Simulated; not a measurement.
# Ta6Al2C4, PBE: a self-consistent calculation at fixed positions

Program: an electronic-structure code (development build), plane waves with its own PAW datasets. The cell is strained, with displaced atoms. It was generated, and needn't be a real material.

## Input

Lengths are in Å, energies in eV and positions fractional. Keys for the starting density, mixing and convergence are left out.

```yaml
crystal:
  lattice:
    - [1.575291, 2.762371, 0.018338]
    - [-1.462551, 2.697281, 0.006131]
    - [0.075595, 0.087486, 18.852792]
  atoms:
    - { symbol: Ta, position: [0.320254, 0.360006, 0.128631] }
    - { symbol: Ta, position: [0.636625, 0.690153, 0.633201] }
    - { symbol: Ta, position: [0.298599, 0.361957, 0.365835] }
    - { symbol: Ta, position: [0.667787, 0.664455, 0.866643] }
    - { symbol: Ta, position: [0.026956, 0.997585, 0.49329] }
    - { symbol: Ta, position: [0.993557, 0.001467, 0.995262] }
    - { symbol: Al, position: [0.982892, 0.009709, 0.75293] }
    - { symbol: Al, position: [0.007735, 0.979826, 0.249678] }
    - { symbol: C, position: [0.638173, 0.737299, 0.069057] }
    - { symbol: C, position: [0.326968, 0.366188, 0.570985] }
    - { symbol: C, position: [0.673719, 0.675667, 0.43175] }
    - { symbol: C, position: [0.33048, 0.346629, 0.932038] }
kpoints:
  mp_grid: { grid: [7, 7, 1], shift: [0.0, 0.5, 0.5] }
magnetization:
  spin_polarized: false
scf:
  occupations: { method: fermi_dirac }
  lower_state_search: "off"
hamiltonian:
  pseudopotentials: { kind: paw }
  xc: pbe
basis:
  ecutwfc: 420
```

## Result

- Free energy: -61677.9879 eV per cell, -5139.8323 eV per atom (its zero depends on the PAW datasets)
- Energy extrapolated to zero smearing: -61677.9407 eV per cell
- Valence electrons: 100
- k-points at the start of the run: 25
- Spin: not polarised

Electrons near each atom are the smooth valence density's integral over a sphere (radii in Å: Ta 1.40, Al 1.40, C 1.06). The spheres may overlap, only waves up to 11 Å⁻¹ are summed, and the values aren't ionic charges.

| Atom | Electrons |
|---|---|
| Ta 1 | 11.67 |
| Ta 2 | 11.54 |
| Ta 3 | 11.58 |
| Ta 4 | 11.57 |
| Ta 5 | 11.76 |
| Ta 6 | 11.80 |
| Al 7 | 2.25 |
| Al 8 | 2.21 |
| C 9 | 4.22 |
| C 10 | 4.10 |
| C 11 | 4.28 |
| C 12 | 4.25 |

Long-wave Fourier components of the smooth valence density, as the integral over the cell of the density times exp(-iG·r), in electrons:

| h k l | d, Å | Re | Im |
|---|---|---|---|
| 0 0 1 | 18.852 | 0.41 | 0.09 |
| 0 0 2 | 9.426 | 24.2 | 1.63 |
| 0 0 3 | 6.284 | 0.75 | -0.98 |
| 0 0 4 | 4.713 | -17.8 | 1.34 |
| 0 0 5 | 3.770 | -0.79 | -1.16 |
| 0 0 6 | 3.142 | 11.2 | 3.76 |
| 1 1 0 | 2.728 | -3.41 | 0.00 |
| 1 1 1 | 2.703 | 11.7 | 2.04 |
| 1 0 0 | 2.701 | -3.11 | -2.33 |
| 1 1 -1 | 2.696 | -11.9 | 1.32 |
| 0 0 7 | 2.693 | -0.55 | 0.17 |
| 1 0 1 | 2.678 | -11.9 | -0.31 |
| 1 0 -1 | 2.670 | 11.4 | 3.18 |
| 1 1 2 | 2.627 | 9.25 | 0.06 |

This state isn't known to be the ground state.
